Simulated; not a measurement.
# Hg2Gd2Ge2, HSE06: a self-consistent calculation at fixed positions

Program: an electronic-structure code (development build), plane waves with its own PAW datasets. The cell is a known structure type with other elements put in, at an estimated volume. It was generated, and needn't be a real material.

## Input

Lengths are in Å, energies in eV and positions fractional. Keys for the starting density, mixing and convergence are left out.

```yaml
crystal:
  lattice:
    - [4.333685, 0.0, 0.0]
    - [0.0, 4.333685, 0.0]
    - [0.0, 0.0, 8.286316]
  atoms:
    - { symbol: Hg, position: [0.75, 0.25, 0.0] }
    - { symbol: Hg, position: [0.25, 0.75, 0.0] }
    - { symbol: Gd, position: [0.25, 0.25, 0.65] }
    - { symbol: Gd, position: [0.75, 0.75, 0.35] }
    - { symbol: Ge, position: [0.25, 0.25, 0.222] }
    - { symbol: Ge, position: [0.75, 0.75, 0.778] }
kpoints:
  mp_grid: { grid: [3, 3, 1], shift: [0, 0, 0] }
magnetization:
  spin_polarized: false
scf:
  occupations: { method: fermi_dirac }
hamiltonian:
  pseudopotentials: { kind: paw }
  xc: hse06
basis:
  ecutwfc: 420
```

## Result

The hybrid ran on the mesh above. Its free energy and density were then corrected to a 4×4×2 mesh, by adding the change that a PBE run showed between the two meshes.

- Free energy: -54878.4477 eV per cell, -9146.4080 eV per atom (its zero depends on the PAW datasets)
- Valence electrons: 104
- Spin: not polarised

Electrons near each atom are the smooth valence density's integral over a sphere (radii in Å: Hg 1.40, Gd 1.40, Ge 1.40). The spheres may overlap, only waves up to 11 Å⁻¹ are summed, and the values aren't ionic charges.

| Atom | Electrons |
|---|---|
| Hg 1 | 18.58 |
| Hg 2 | 18.58 |
| Gd 3 | 15.85 |
| Gd 4 | 15.85 |
| Ge 5 | 12.88 |
| Ge 6 | 12.88 |

Long-wave Fourier components of the smooth valence density, as its integral over the cell times exp(-iG·r), in electrons:

| h k l | d, Å | Re | Im |
|---|---|---|---|
| 0 0 1 | 8.286 | 22.6 | 0.00 |
| 0 0 2 | 4.143 | 1.17 | 0.00 |
| 0 1 1 | 3.840 | -1.25 | 0.00 |
| 0 1 -1 | 3.840 | 1.25 | 0.00 |
| 1 0 1 | 3.840 | -1.25 | 0.00 |
| 1 0 -1 | 3.840 | 1.25 | 0.00 |
| 1 1 0 | 3.064 | -15.7 | 0.00 |
| 1 -1 0 | 3.064 | 15.7 | 0.00 |
| 0 1 2 | 2.995 | -26.8 | 0.00 |
| 0 1 -2 | 2.995 | 26.8 | 0.00 |
| 1 0 2 | 2.995 | -26.8 | 0.00 |
| 1 0 -2 | 2.995 | 26.8 | 0.00 |
| 1 1 1 | 2.874 | 33.0 | 0.00 |
| 1 1 -1 | 2.874 | 33.0 | 0.00 |

This state isn't known to be the ground state.
